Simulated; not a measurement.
# B3N6NaSr4, PBE: a self-consistent calculation at fixed positions

Program: an electronic-structure code (development build), plane waves with its own PAW datasets. The cell is strained, with displaced atoms. It was generated, and needn't be a real material.

## Input

Lengths are in Å, energies in eV and positions fractional. Keys for the starting density, mixing and convergence are left out.

```yaml
crystal:
  lattice:
    - [-3.724842, 3.80318, 3.688629]
    - [3.845539, -3.81176, 3.817907]
    - [3.796502, 3.883421, -3.69721]
  atoms:
    - { symbol: B, position: [0.994137, 0.491508, 0.497532] }
    - { symbol: B, position: [0.518946, 0.010743, 0.509695] }
    - { symbol: B, position: [0.48157, 0.498941, 0.991318] }
    - { symbol: "N", position: [0.012783, 0.313458, 0.339113] }
    - { symbol: "N", position: [0.314908, 0.988325, 0.322325] }
    - { symbol: "N", position: [0.022707, 0.688368, 0.674141] }
    - { symbol: "N", position: [0.6791, 0.018187, 0.680153] }
    - { symbol: "N", position: [0.315432, 0.30908, 0.96605] }
    - { symbol: "N", position: [0.678601, 0.670582, 0.994056] }
    - { symbol: Na, position: [0.977083, 0.996073, 0.995182] }
    - { symbol: Sr, position: [0.489765, 0.500488, 0.502389] }
    - { symbol: Sr, position: [0.487136, 0.005542, 0.010913] }
    - { symbol: Sr, position: [0.004347, 0.004365, 0.505554] }
    - { symbol: Sr, position: [0.007547, 0.505399, 0.994029] }
kpoints:
  mp_grid: { grid: [4, 4, 4], shift: [0.5, 0.0, 0.5] }
magnetization:
  spin_polarized: false
scf:
  occupations: { method: cold, width: 0.0505 }
  lower_state_search: "off"
hamiltonian:
  pseudopotentials: { kind: paw }
  xc: pbe
basis:
  ecutwfc: 420
```

## Result

- Free energy: -18448.7624 eV per cell, -1317.7687 eV per atom (its zero depends on the PAW datasets)
- Energy extrapolated to zero smearing: -18448.7624 eV per cell
- Valence electrons: 88
- k-points at the start of the run: 32
- Spin: not polarised

Electrons near each atom are the smooth valence density's integral over a sphere (radii in Å: B 1.15, N 1.02, Na 1.40, Sr 1.40). The spheres may overlap, only waves up to 11 Å⁻¹ are summed, and the values aren't ionic charges.

| Atom | Electrons |
|---|---|
| B 1 | 4.37 |
| B 2 | 4.52 |
| B 3 | 4.62 |
| N 4 | 5.06 |
| N 5 | 4.98 |
| N 6 | 5.07 |
| N 7 | 5.20 |
| N 8 | 5.19 |
| N 9 | 5.02 |
| Na 10 | 8.49 |
| Sr 11 | 8.03 |
| Sr 12 | 8.07 |
| Sr 13 | 8.09 |
| Sr 14 | 8.05 |

Long-wave Fourier components of the smooth valence density, as its integral over the cell times exp(-iG·r), in electrons:

| h k l | d, Å | Re | Im |
|---|---|---|---|
| 0 0 1 | 5.469 | 6.36 | 2.00 |
| 0 1 0 | 5.440 | 7.67 | -0.69 |
| 0 1 -1 | 5.376 | 5.54 | 1.71 |
| 1 -1 0 | 5.368 | 6.64 | 0.88 |
| 1 0 0 | 5.362 | 7.33 | -1.60 |
| 1 0 -1 | 5.269 | 5.58 | 0.52 |
| 1 -1 1 | 3.843 | 0.38 | -0.03 |
| 1 -1 -1 | 3.819 | 0.47 | -1.48 |
| 1 1 -1 | 3.752 | 0.48 | 0.34 |
| 0 1 1 | 3.165 | -4.28 | 0.01 |
| 1 0 1 | 3.156 | -5.45 | 1.17 |
| 1 -2 0 | 3.128 | -7.02 | 0.22 |
| 0 1 -2 | 3.127 | -7.26 | 1.53 |
| 1 1 0 | 3.124 | -4.48 | 1.63 |

This state isn't known to be the ground state.
